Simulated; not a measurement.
# Sn4Fe2, r2SCANh: a self-consistent calculation at fixed positions

Program: an electronic-structure code (development build), plane waves with its own PAW datasets. The cell is strained, with displaced atoms. It was generated, and needn't be a real material.

## Input

Lengths are in Å, energies in eV and positions fractional. Keys for the starting density, mixing and convergence are left out.

```yaml
crystal:
  lattice:
    - [-0.040682, -0.034619, 5.22561]
    - [3.213983, -3.222278, 2.609085]
    - [3.229498, 3.197112, -2.659018]
  atoms:
    - { symbol: Sn, position: [0.669603, 0.51085, 0.83897] }
    - { symbol: Sn, position: [0.167566, 0.188134, 0.507986] }
    - { symbol: Sn, position: [0.356768, 0.47218, 0.182497] }
    - { symbol: Sn, position: [0.838392, 0.814615, 0.488544] }
    - { symbol: Fe, position: [0.259702, 0.970079, 0.000906] }
    - { symbol: Fe, position: [0.748952, 0.995529, 0.982575] }
kpoints:
  mp_grid: { grid: [3, 2, 2], shift: [0, 0, 0] }
magnetization:
  spin_polarized: false
scf:
  occupations: { method: fermi_dirac }
hamiltonian:
  pseudopotentials: { kind: paw }
  xc: r2scanh
basis:
  ecutwfc: 500
```

## Result

The hybrid ran on the mesh above. Its free energy and density were then corrected to a 5×4×4 mesh, by adding the change that an r2SCAN run showed between the two meshes.

- Free energy: -33120.6266 eV per cell, -5520.1044 eV per atom (its zero depends on the PAW datasets)
- Valence electrons: 88
- k-points at the start of the run: 8
- Spin: not polarised

Electrons near each atom are the smooth valence density's integral over a sphere (radii in Å: Sn 1.40, Fe 1.40). The spheres may overlap, only waves up to 11 Å⁻¹ are summed, and the values aren't ionic charges.

| Atom | Electrons |
|---|---|
| Sn 1 | 12.37 |
| Sn 2 | 12.34 |
| Sn 3 | 12.34 |
| Sn 4 | 12.37 |
| Fe 5 | 15.87 |
| Fe 6 | 15.88 |

Long-wave Fourier components of the smooth valence density, as the integral over the cell of the density times exp(-iG·r), in electrons:

| h k l | d, Å | Re | Im |
|---|---|---|---|
| 0 1 0 | 4.553 | 14.3 | 1.76 |
| 0 0 1 | 4.517 | 16.1 | 0.52 |
| 1 0 -1 | 4.089 | -1.22 | 0.14 |
| 1 1 -1 | 4.070 | 2.14 | -0.78 |
| 1 1 0 | 4.027 | -1.69 | 0.16 |
| 1 0 0 | 4.017 | -1.76 | 0.75 |
| 0 1 1 | 3.221 | 8.12 | 3.97 |
| 0 1 -1 | 3.192 | 9.81 | 0.73 |
| 2 1 -1 | 2.612 | 7.59 | -1.51 |
| 1 0 -2 | 2.535 | 24.0 | 0.16 |
| 1 -1 -1 | 2.534 | -19.7 | 0.85 |
| 1 1 -2 | 2.523 | -17.1 | -1.18 |
| 1 2 -1 | 2.521 | 26.5 | 0.73 |
| 1 2 0 | 2.517 | -15.5 | 0.86 |

This state isn't known to be the ground state. Spin polarisation was switched off, and a magnetic state may lie much lower.
